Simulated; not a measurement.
# HgGeCa3, HSE06: a self-consistent calculation at fixed positions

Program: an electronic-structure code (development build), plane waves with its own PAW datasets. The cell is a known structure type with other elements put in, at an estimated volume. It was generated, and needn't be a real material.

## Input

Lengths are in Å, energies in eV and positions fractional. Keys for the starting density, mixing and convergence are left out.

```yaml
crystal:
  lattice:
    - [5.088498, 0.0, 0.0]
    - [0.0, 5.088498, 0.0]
    - [0.0, 0.0, 5.088498]
  atoms:
    - { symbol: Hg, position: [0.5, 0.5, 0.5] }
    - { symbol: Ge, position: [0.0, 0.0, 0.0] }
    - { symbol: Ca, position: [0.0, 0.5, 0.5] }
    - { symbol: Ca, position: [0.5, 0.0, 0.5] }
    - { symbol: Ca, position: [0.5, 0.5, 0.0] }
kpoints:
  mp_grid: { grid: [2, 2, 2], shift: [0, 0, 0] }
magnetization:
  spin_polarized: false
scf:
  occupations: { method: methfessel_paxton, width: 0.121 }
hamiltonian:
  pseudopotentials: { kind: paw }
  xc: hse06
basis:
  ecutwfc: 420
```

## Result

The hybrid ran on the mesh above. Its free energy and density were then corrected to a 4×4×4 mesh, by adding the change that a PBE run showed between the two meshes.

- Free energy: -23562.4785 eV per cell, -4712.4957 eV per atom (its zero depends on the PAW datasets)
- Valence electrons: 64
- k-points at the start of the run: 4
- Spin: not polarised

Electrons near each atom are the smooth valence density's integral over a sphere (radii in Å: Hg 1.40, Ge 1.40, Ca 1.40). The spheres may overlap, only waves up to 11 Å⁻¹ are summed, and the values aren't ionic charges.

| Atom | Electrons |
|---|---|
| Hg 1 | 19.21 |
| Ge 2 | 12.59 |
| Ca 3 | 8.66 |
| Ca 4 | 8.66 |
| Ca 5 | 8.66 |

Long-wave Fourier components of the smooth valence density, as its integral over the cell times exp(-iG·r), in electrons:

| h k l | d, Å | Re | Im |
|---|---|---|---|
| 0 0 1 | 5.088 | -12.4 | 0.00 |
| 0 1 0 | 5.088 | -12.4 | 0.00 |
| 1 0 0 | 5.088 | -12.4 | 0.00 |
| 0 1 1 | 3.598 | 18.6 | 0.00 |
| 0 1 -1 | 3.598 | 18.6 | 0.00 |
| 1 0 1 | 3.598 | 18.6 | 0.00 |
| 1 0 -1 | 3.598 | 18.6 | 0.00 |
| 1 1 0 | 3.598 | 18.6 | 0.00 |
| 1 -1 0 | 3.598 | 18.6 | 0.00 |
| 1 1 1 | 2.938 | 13.7 | 0.00 |
| 1 1 -1 | 2.938 | 13.7 | 0.00 |
| 1 -1 1 | 2.938 | 13.7 | 0.00 |
| 1 -1 -1 | 2.938 | 13.7 | 0.00 |
| 0 0 2 | 2.544 | 33.6 | 0.00 |

This state isn't known to be the ground state.
